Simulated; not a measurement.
# As4Ni2Cs2, a composed functional: a self-consistent calculation at fixed positions

Program: an electronic-structure code (development build), plane waves with its own PAW datasets. The cell is a known structure type with other elements put in, at an estimated volume. It was generated, and needn't be a real material.

## Input

Lengths are in Å, energies in eV and positions fractional. Keys for the starting density, mixing and convergence are left out.

```yaml
crystal:
  lattice:
    - [0.0, 4.480762, 4.480762]
    - [4.480762, 0.0, 4.480762]
    - [4.480762, 4.480762, 0.0]
  atoms:
    - { symbol: As, position: [0.125, 0.125, 0.125] }
    - { symbol: As, position: [0.625, 0.125, 0.125] }
    - { symbol: As, position: [0.125, 0.125, 0.625] }
    - { symbol: As, position: [0.125, 0.625, 0.125] }
    - { symbol: Ni, position: [0.0, 0.0, 0.0] }
    - { symbol: Ni, position: [0.25, 0.25, 0.25] }
    - { symbol: Cs, position: [0.5, 0.5, 0.5] }
    - { symbol: Cs, position: [0.75, 0.75, 0.75] }
kpoints:
  mp_grid: { grid: [2, 2, 2], shift: [0, 0, 0] }
magnetization:
  spin_polarized: false
scf:
  occupations: { method: methfessel_paxton, width: 0.0347 }
hamiltonian:
  pseudopotentials: { kind: paw }
  xc: { exchange: pbe, correlation: pbe, exx: { coeff: 0.131 } }
basis:
  ecutwfc: 420
```

## Result

The hybrid ran on the mesh above. Its free energy and density were then corrected to a 4×4×4 mesh, by adding the change that a PBE run showed between the two meshes.

- Free energy: -42442.6971 eV per cell, -5305.3371 eV per atom (its zero depends on the PAW datasets)
- Valence electrons: 114
- k-points at the start of the run: 3
- Spin: not polarised

Electrons near each atom are the smooth valence density's integral over a sphere (radii in Å: As 1.40, Ni 1.38, Cs 1.40). The spheres may overlap, only waves up to 11 Å⁻¹ are summed, and the values aren't ionic charges.

| Atom | Electrons |
|---|---|
| As 1 | 15.05 |
| As 2 | 15.05 |
| As 3 | 15.05 |
| As 4 | 15.05 |
| Ni 5 | 19.98 |
| Ni 6 | 19.98 |
| Cs 7 | 6.68 |
| Cs 8 | 6.68 |

Long-wave Fourier components of the smooth valence density, as its integral over the cell times exp(-iG·r), in electrons:

| h k l | d, Å | Re | Im |
|---|---|---|---|
| 0 0 1 | 5.174 | 28.5 | -28.5 |
| 0 1 0 | 5.174 | 28.5 | -28.5 |
| 1 0 0 | 5.174 | 28.5 | -28.5 |
| 1 1 1 | 5.174 | 28.5 | 28.5 |
| 1 2 1 | 3.168 | 34.6 | 0.00 |
| 2 1 1 | 3.168 | 34.6 | 0.00 |
| 0 1 -1 | 3.168 | 34.6 | 0.00 |
| 1 0 -1 | 3.168 | 34.6 | 0.00 |
| 1 1 2 | 3.168 | 34.6 | 0.00 |
| 1 -1 0 | 3.168 | 34.6 | 0.00 |
| 0 1 2 | 2.702 | -2.56 | -2.56 |
| 0 2 1 | 2.702 | -2.56 | -2.56 |
| 1 0 2 | 2.702 | -2.56 | -2.56 |
| 1 1 -1 | 2.702 | -2.56 | 2.56 |

This state isn't known to be the ground state.
